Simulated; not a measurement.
# Sr2SbFeO6, r2SCAN: a self-consistent calculation at fixed positions

Program: an electronic-structure code (development build), plane waves with its own PAW datasets. The cell is a crystal's, with a point defect. It was generated, and needn't be a real material.

## Input

Lengths are in Å, energies in eV and positions fractional. Keys for the starting density, mixing and convergence are left out.

```yaml
crystal:
  lattice:
    - [0.050372, 5.596622, 0.024155]
    - [5.48696, 0.050372, 0.002499]
    - [2.766849, 2.805927, -3.970012]
  atoms:
    - { symbol: Sr, position: [0.240514, 0.755146, 0.468626] }
    - { symbol: Sr, position: [0.761241, 0.231636, 0.551336] }
    - { symbol: Sb, position: [0.954932, 0.98818, 0.042492] }
    - { symbol: Fe, position: [0.489753, 0.520755, 0.940663] }
    - { symbol: O, position: [0.738577, 0.728921, 0.463145] }
    - { symbol: O, position: [0.209103, 0.257577, 0.564299] }
    - { symbol: O, position: [0.199685, 0.218414, 0.992588] }
    - { symbol: O, position: [0.251833, 0.776387, 0.955324] }
    - { symbol: O, position: [0.822284, 0.805397, 0.910572] }
    - { symbol: O, position: [0.821781, 0.265356, 0.941521] }
kpoints:
  mp_grid: { grid: [4, 4, 5], shift: [0.5, 0.0, 0.5] }
magnetization:
  spin_polarized: false
scf:
  occupations: { method: fermi_dirac }
  lower_state_search: "off"
hamiltonian:
  pseudopotentials: { kind: paw }
  xc: r2scan
basis:
  ecutwfc: 500
```

## Result

- Free energy: -21504.1927 eV per cell, -2150.4193 eV per atom (its zero depends on the PAW datasets)
- Energy extrapolated to zero smearing: -21504.0894 eV per cell
- Valence electrons: 87
- k-points at the start of the run: 40
- Spin: not polarised

Electrons near each atom are the smooth valence density's integral over a sphere (radii in Å: Sr 1.40, Sb 1.40, Fe 1.40, O 0.95). The spheres may overlap, only waves up to 11 Å⁻¹ are summed, and the values aren't ionic charges.

| Atom | Electrons |
|---|---|
| Sr 1 | 8.06 |
| Sr 2 | 8.14 |
| Sb 3 | 16.48 |
| Fe 4 | 15.62 |
| O 5 | 6.02 |
| O 6 | 5.76 |
| O 7 | 5.96 |
| O 8 | 5.75 |
| O 9 | 5.83 |
| O 10 | 6.03 |

Long-wave Fourier components of the smooth valence density, as its integral over the cell times exp(-iG·r), in electrons:

| h k l | d, Å | Re | Im |
|---|---|---|---|
| 1 0 0 | 4.598 | 5.71 | 1.57 |
| 1 0 1 | 4.560 | 0.43 | -4.41 |
| 0 1 0 | 4.520 | 1.19 | 2.20 |
| 0 1 1 | 4.517 | 5.76 | -5.27 |
| 0 0 1 | 3.983 | 19.9 | 9.88 |
| 1 1 1 | 3.954 | 21.4 | 4.38 |
| 1 -1 0 | 3.882 | 21.2 | 7.46 |
| 1 1 0 | 2.816 | 19.9 | -1.36 |
| 2 0 1 | 2.798 | 18.1 | 9.07 |
| 1 1 2 | 2.797 | 17.5 | 2.99 |
| 1 -1 -1 | 2.788 | 19.1 | 1.54 |
| 1 -1 1 | 2.773 | 16.3 | 4.89 |
| 0 2 1 | 2.743 | 17.8 | -1.42 |
| 1 0 -1 | 2.407 | 1.21 | 3.44 |

This state isn't known to be the ground state.
